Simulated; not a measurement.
# Pd2F8, PBE: a self-consistent calculation at fixed positions

Program: an electronic-structure code (development build), plane waves with its own PAW datasets. The cell is a known structure type with other elements put in, then strained and with its atoms displaced. It was generated, and needn't be a real material.

## Input

Lengths are in Å, energies in eV and positions fractional. Keys for the starting density, mixing and convergence are left out.

```yaml
crystal:
  lattice:
    - [0.059903, 4.700215, 2.872984]
    - [0.011415, -4.644426, 2.782308]
    - [5.000997, -0.002851, -2.767778]
  atoms:
    - { symbol: Pd, position: [0.000786, 0.974849, 0.979928] }
    - { symbol: Pd, position: [0.727341, 0.246717, 0.488072] }
    - { symbol: F, position: [0.292312, 0.017327, 0.318808] }
    - { symbol: F, position: [0.692471, 0.960584, 0.681954] }
    - { symbol: F, position: [0.718389, 0.930577, 0.170101] }
    - { symbol: F, position: [0.750848, 0.525625, 0.806338] }
    - { symbol: F, position: [0.773873, 0.490558, 0.3376] }
    - { symbol: F, position: [0.157476, 0.432064, 0.677471] }
    - { symbol: F, position: [0.196088, 0.436621, 0.178241] }
    - { symbol: F, position: [0.222137, 0.000563, 0.805161] }
kpoints:
  mp_grid: { grid: [4, 4, 4], shift: [0.5, 0.0, 0.5] }
magnetization:
  spin_polarized: false
scf:
  occupations: { method: fermi_dirac }
  lower_state_search: "off"
hamiltonian:
  pseudopotentials: { kind: paw }
  xc: pbe
basis:
  ecutwfc: 420
```

## Result

- Free energy: -20400.8113 eV per cell, -2040.0811 eV per atom (its zero depends on the PAW datasets)
- Energy extrapolated to zero smearing: -20400.7703 eV per cell
- Valence electrons: 92
- k-points at the start of the run: 32
- Spin: not polarised

Electrons near each atom are the smooth valence density's integral over a sphere (radii in Å: Pd 1.40, F 0.96). The spheres may overlap, only waves up to 11 Å⁻¹ are summed, and the values aren't ionic charges.

| Atom | Electrons |
|---|---|
| Pd 1 | 17.79 |
| Pd 2 | 18.03 |
| F 3 | 6.66 |
| F 4 | 6.62 |
| F 5 | 6.61 |
| F 6 | 6.66 |
| F 7 | 6.77 |
| F 8 | 6.58 |
| F 9 | 6.54 |
| F 10 | 6.73 |

Long-wave Fourier components of the smooth valence density, as its integral over the cell times exp(-iG·r), in electrons:

| h k l | d, Å | Re | Im |
|---|---|---|---|
| 0 0 1 | 5.035 | -1.31 | 1.70 |
| 1 -1 0 | 4.671 | -0.10 | -3.81 |
| 1 0 0 | 4.436 | 14.6 | 14.8 |
| 0 1 0 | 4.356 | 14.3 | -12.7 |
| 1 0 -1 | 4.346 | 15.8 | -18.2 |
| 0 1 -1 | 4.304 | 16.3 | 15.3 |
| 1 -1 1 | 3.442 | 28.0 | 4.44 |
| 1 -1 -1 | 3.408 | 26.7 | -1.89 |
| 1 1 -1 | 2.827 | -0.33 | -0.08 |
| 1 0 1 | 2.800 | 12.5 | -7.75 |
| 0 1 1 | 2.771 | 9.23 | 15.2 |
| 1 0 -2 | 2.732 | 9.17 | 9.59 |
| 0 1 -2 | 2.730 | 8.29 | -10.0 |
| 2 -1 0 | 2.667 | 12.2 | -9.69 |

This state isn't known to be the ground state.
